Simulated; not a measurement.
# CeH2, r2SCAN: a self-consistent calculation at fixed positions

Program: an electronic-structure code (development build), plane waves with its own PAW datasets. The cell matches entry 9009007 of the Crystallography Open Database, at 1.027 times its volume per atom.

## Input

Lengths are in Å, energies in eV and positions fractional. Keys for the starting density, mixing and convergence are left out.

```yaml
crystal:
  lattice:
    - [0.0, 2.819992, 2.819992]
    - [2.819992, 0.0, 2.819992]
    - [2.819992, 2.819992, 0.0]
  atoms:
    - { symbol: Ce, position: [0.0, 0.0, 0.0] }
    - { symbol: H, position: [0.25, 0.25, 0.25] }
    - { symbol: H, position: [0.75, 0.75, 0.75] }
kpoints:
  mp_grid: { grid: [6, 6, 6], shift: [0.0, 0.0, 0.0] }
magnetization:
  spin_polarized: false
scf:
  occupations: { method: fermi_dirac }
  lower_state_search: standard
hamiltonian:
  pseudopotentials: { kind: paw }
  xc: r2scan
basis:
  ecutwfc: 500
```

## Result

- Free energy: -6623.3060 eV per cell, -2207.7687 eV per atom (its zero depends on the PAW datasets)
- Energy extrapolated to zero smearing: -6623.1917 eV per cell
- Valence electrons: 14
- k-points at the start of the run: 16
- Spin: not polarised

Electrons near each atom are the smooth valence density's integral over a sphere (radii in Å: Ce 1.40, H 0.66). The spheres may overlap, only waves up to 11 Å⁻¹ are summed, and the values aren't ionic charges.

| Atom | Electrons |
|---|---|
| Ce 1 | 9.20 |
| H 2 | 0.67 |
| H 3 | 0.67 |

Long-wave Fourier components of the smooth valence density, as its integral over the cell times exp(-iG·r), in electrons:

| h k l | d, Å | Re | Im |
|---|---|---|---|
| 0 0 1 | 3.256 | 5.08 | 0.00 |
| 0 1 0 | 3.256 | 5.08 | 0.00 |
| 1 0 0 | 3.256 | 5.08 | 0.00 |
| 1 1 1 | 3.256 | 5.08 | 0.00 |
| 0 1 1 | 2.820 | 2.66 | 0.00 |
| 1 0 1 | 2.820 | 2.66 | 0.00 |
| 1 1 0 | 2.820 | 2.66 | 0.00 |
| 0 1 -1 | 1.994 | 2.51 | 0.00 |
| 1 0 -1 | 1.994 | 2.51 | 0.00 |
| 1 1 2 | 1.994 | 2.51 | 0.00 |
| 1 2 1 | 1.994 | 2.51 | 0.00 |
| 1 -1 0 | 1.994 | 2.51 | 0.00 |
| 2 1 1 | 1.994 | 2.51 | 0.00 |
| 1 1 -1 | 1.700 | 0.49 | 0.00 |

This state isn't known to be the ground state.
